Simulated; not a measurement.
# V2P2, PBE +U: a self-consistent calculation at fixed positions

Program: an electronic-structure code (development build), plane waves with its own PAW datasets. The cell is a known structure type with other elements put in, at an estimated volume. It was generated, and needn't be a real material.

## Input

Lengths are in Å, energies in eV and positions fractional. Keys for the starting density, mixing and convergence are left out.

```yaml
crystal:
  lattice:
    - [5.12083317, 2.56041658, 2.56041658]
    - [2.56041658, 5.12083317, 2.56041658]
    - [2.56041658, 2.56041658, 5.12083317]
  symmetry: { detect: false, time_reversal: true }
  atoms:
    - { symbol: V, position: [0.0, 0.0, 0.0], spin: 2.0 }
    - { symbol: V, position: [0.5, 0.5, 0.5], spin: -2.0 }
    - { symbol: P, position: [0.25, 0.25, 0.25] }
    - { symbol: P, position: [0.75, 0.75, 0.75] }
kpoints:
  mp_grid: { grid: [6, 6, 6], shift: [0.5, 0.5, 0.5] }
magnetization:
  spin_polarized: true
scf:
  occupations: { method: fermi_dirac, width: 0.0347 }
hamiltonian:
  pseudopotentials: { kind: paw }
  xc: pbe
  hubbard:
    projectors: all-electron-ortho-atomic
    sites: [{ species: V, l: d, u_eff: 4.99 }]
basis:
  ecutwfc: 420
```

## Result

- Free energy: -7330.5682 eV per cell, -1832.6421 eV per atom (its zero depends on the PAW datasets)
- Energy extrapolated to zero smearing: -7330.5652 eV per cell
- Valence electrons: 36
- k-points at the start of the run: 108
- Spin: collinear
- Total spin moment of the cell: about -0.8 μB

Electrons near each atom are the smooth valence density's integral over a sphere (radii in Å: V 1.40, P 1.39). The spheres may overlap, only waves up to 11 Å⁻¹ are summed, and the values aren't ionic charges. The spin moments are the program's own, from other spheres that don't overlap.

| Atom | Electrons | Spin moment, μB |
|---|---|---|
| V 1 | 11.98 | 2.15 |
| V 2 | 12.05 | -2.54 |
| P 3 | 4.68 | -0.08 |
| P 4 | 4.68 | -0.08 |

Long-wave Fourier components of the smooth valence density, as the integral over the cell of the density times exp(-iG·r), in electrons:

| h k l | d, Å | Re | Im |
|---|---|---|---|
| 1 1 1 | 5.913 | -0.05 | 0.00 |
| 0 0 1 | 3.088 | -0.05 | 0.00 |
| 0 1 0 | 3.088 | -0.05 | 0.00 |
| 1 0 0 | 3.088 | -0.05 | 0.00 |
| 1 0 1 | 2.957 | 12.9 | 0.00 |
| 1 1 0 | 2.957 | 13.0 | 0.00 |
| 0 1 1 | 2.957 | 12.9 | 0.00 |
| 2 2 2 | 2.957 | 12.9 | 0.00 |
| 2 1 1 | 2.560 | 17.0 | 0.00 |
| 1 1 2 | 2.560 | 16.9 | 0.00 |
| 1 2 1 | 2.560 | 17.0 | 0.00 |
| 2 1 2 | 2.350 | -0.14 | 0.00 |
| 2 2 1 | 2.350 | -0.03 | 0.00 |
| 1 2 2 | 2.350 | -0.14 | 0.00 |

This state isn't known to be the ground state.
